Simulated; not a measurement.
# Mg2Ge2Ba, RPBE with spin-orbit coupling: a self-consistent calculation at fixed positions

Program: an electronic-structure code (development build), plane waves with its own PAW datasets. The cell is a known structure type with other elements put in, at an estimated volume. It was generated, and needn't be a real material.

## Input

Lengths are in Å, energies in eV and positions fractional. Keys for the starting density, mixing and convergence are left out.

```yaml
crystal:
  lattice:
    - [2.250161, 3.897393, 0.0]
    - [-2.250161, 3.897393, 0.0]
    - [0.0, 0.0, 7.642057]
  atoms:
    - { symbol: Mg, position: [0.3333, 0.3334, 0.6247] }
    - { symbol: Mg, position: [0.6667, 0.6666, 0.3753] }
    - { symbol: Ge, position: [0.3333, 0.3334, 0.268] }
    - { symbol: Ge, position: [0.6667, 0.6666, 0.732] }
    - { symbol: Ba, position: [0.0, 0.0, 0.0] }
kpoints:
  mp_grid: { grid: [5, 5, 3], shift: [0.0, 0.0, 0.5] }
magnetization:
  noncollinear: true
  spin_orbit: true
scf:
  occupations: { method: fermi_dirac }
hamiltonian:
  pseudopotentials: { kind: paw_fr }
  xc: rpbe
basis:
  ecutwfc: 420
```

## Result

- Free energy: -18420.0500 eV per cell, -3684.0100 eV per atom (its zero depends on the PAW datasets)
- Energy extrapolated to zero smearing: -18419.9841 eV per cell
- Valence electrons: 58
- k-points at the start of the run: 24
- Spin: spinor wavefunctions, with every site's spin moment under 0.01 μB

Electrons near each atom are the smooth valence density's integral over a sphere (radii in Å: Mg 1.40, Ge 1.40, Ba 1.40). The spheres may overlap, only waves up to 11 Å⁻¹ are summed, and the values aren't ionic charges.

| Atom | Electrons |
|---|---|
| Mg 1 | 8.98 |
| Mg 2 | 8.98 |
| Ge 3 | 12.93 |
| Ge 4 | 12.93 |
| Ba 5 | 7.44 |

Long-wave Fourier components of the smooth valence density, as the integral over the cell of the density times exp(-iG·r), in electrons:

| h k l | d, Å | Re | Im |
|---|---|---|---|
| 0 0 1 | 7.642 | -7.91 | 0.00 |
| 0 1 0 | 3.897 | -13.9 | 0.00 |
| 1 0 0 | 3.897 | -13.9 | 0.00 |
| 1 1 0 | 3.897 | -13.9 | 0.00 |
| 0 0 2 | 3.821 | -16.4 | 0.00 |
| 0 1 1 | 3.472 | 1.97 | 0.00 |
| 0 1 -1 | 3.472 | 19.7 | 0.00 |
| 1 0 1 | 3.472 | 1.96 | 0.00 |
| 1 0 -1 | 3.472 | 19.7 | 0.00 |
| 1 1 1 | 3.472 | 19.7 | 0.00 |
| 1 1 -1 | 3.472 | 1.96 | 0.00 |
| 0 1 2 | 2.728 | 3.50 | 0.00 |
| 0 1 -2 | 2.728 | 19.9 | 0.00 |
| 1 0 2 | 2.728 | 3.48 | 0.00 |

This state isn't known to be the ground state.
